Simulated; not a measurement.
# O8Li2Rb4V2, a composed functional: a self-consistent calculation at fixed positions

Program: an electronic-structure code (development build), plane waves with its own PAW datasets. The cell is disordered. It was generated, and needn't be a real material.

## Input

Lengths are in Å, energies in eV and positions fractional. Keys for the starting density, mixing and convergence are left out.

```yaml
crystal:
  lattice:
    - [6.86646, 1.428999, 0.110282]
    - [0.120715, 7.38605, -0.395155]
    - [0.115453, -1.200344, 6.115853]
  atoms:
    - { symbol: O, position: [0.258583, 0.853719, 0.737342] }
    - { symbol: O, position: [0.445781, 0.099843, 0.515743] }
    - { symbol: O, position: [0.699065, 0.051365, 0.462261] }
    - { symbol: O, position: [0.540097, 0.144965, 0.276885] }
    - { symbol: O, position: [0.693182, 0.835226, 0.267769] }
    - { symbol: O, position: [0.910757, 0.47386, 0.273264] }
    - { symbol: O, position: [0.178144, 0.504265, 0.777233] }
    - { symbol: O, position: [0.014332, 0.284786, 0.389874] }
    - { symbol: Li, position: [0.962425, 0.669367, 0.092488] }
    - { symbol: Li, position: [0.710828, 0.340416, 0.479155] }
    - { symbol: Rb, position: [0.832185, 0.760952, 0.651056] }
    - { symbol: Rb, position: [0.294347, 0.496055, 0.360277] }
    - { symbol: V, position: [0.464983, 0.266341, 0.866584] }
    - { symbol: V, position: [0.610153, 0.600604, 0.992104] }
    - { symbol: Rb, position: [0.962265, 0.226116, 0.849548] }
    - { symbol: Rb, position: [0.241783, 0.942366, 0.188825] }
kpoints:
  mp_grid: { grid: [3, 3, 3], shift: [0.5, 0.0, 0.0] }
magnetization:
  spin_polarized: false
scf:
  occupations: { method: gaussian, width: 0.2295 }
  lower_state_search: "off"
hamiltonian:
  pseudopotentials: { kind: paw }
  xc: { exchange: pbe, correlation: lda }
basis:
  ecutwfc: 420
```

## Result

- Free energy: -24107.7427 eV per cell, -1506.7339 eV per atom (its zero depends on the PAW datasets)
- Energy extrapolated to zero smearing: -24107.4998 eV per cell
- Valence electrons: 116
- k-points at the start of the run: 14
- Spin: not polarised

Electrons near each atom are the smooth valence density's integral over a sphere (radii in Å: O 0.95, Li 1.40, Rb 1.40, V 1.40). The spheres may overlap, only waves up to 11 Å⁻¹ are summed, and the values aren't ionic charges.

| Atom | Electrons |
|---|---|
| O 1 | 5.37 |
| O 2 | 5.40 |
| O 3 | 5.41 |
| O 4 | 5.43 |
| O 5 | 5.46 |
| O 6 | 5.46 |
| O 7 | 5.40 |
| O 8 | 5.43 |
| Li 9 | 2.72 |
| Li 10 | 2.74 |
| Rb 11 | 7.52 |
| Rb 12 | 7.53 |
| V 13 | 11.61 |
| V 14 | 11.68 |
| Rb 15 | 7.51 |
| Rb 16 | 7.52 |

Long-wave Fourier components of the smooth valence density, as its integral over the cell times exp(-iG·r), in electrons:

| h k l | d, Å | Re | Im |
|---|---|---|---|
| 0 1 0 | 6.991 | -5.02 | -8.62 |
| 1 0 0 | 6.836 | -11.0 | 3.23 |
| 0 0 1 | 6.037 | -0.67 | -2.89 |
| 1 1 0 | 5.548 | -13.4 | 4.40 |
| 0 1 -1 | 5.264 | -14.1 | 7.96 |
| 1 0 1 | 4.643 | 0.34 | -1.24 |
| 1 1 -1 | 4.447 | 16.1 | -21.9 |
| 1 -1 0 | 4.418 | -3.28 | -4.93 |
| 1 0 -1 | 4.416 | -13.1 | -1.83 |
| 0 1 1 | 4.093 | -10.4 | 2.49 |
| 1 -1 1 | 3.940 | 19.3 | -3.44 |
| 1 1 1 | 3.799 | 2.97 | -4.69 |
| 0 2 0 | 3.496 | -3.50 | -3.26 |
| 1 2 0 | 3.440 | 8.76 | 1.48 |

This state isn't known to be the ground state.
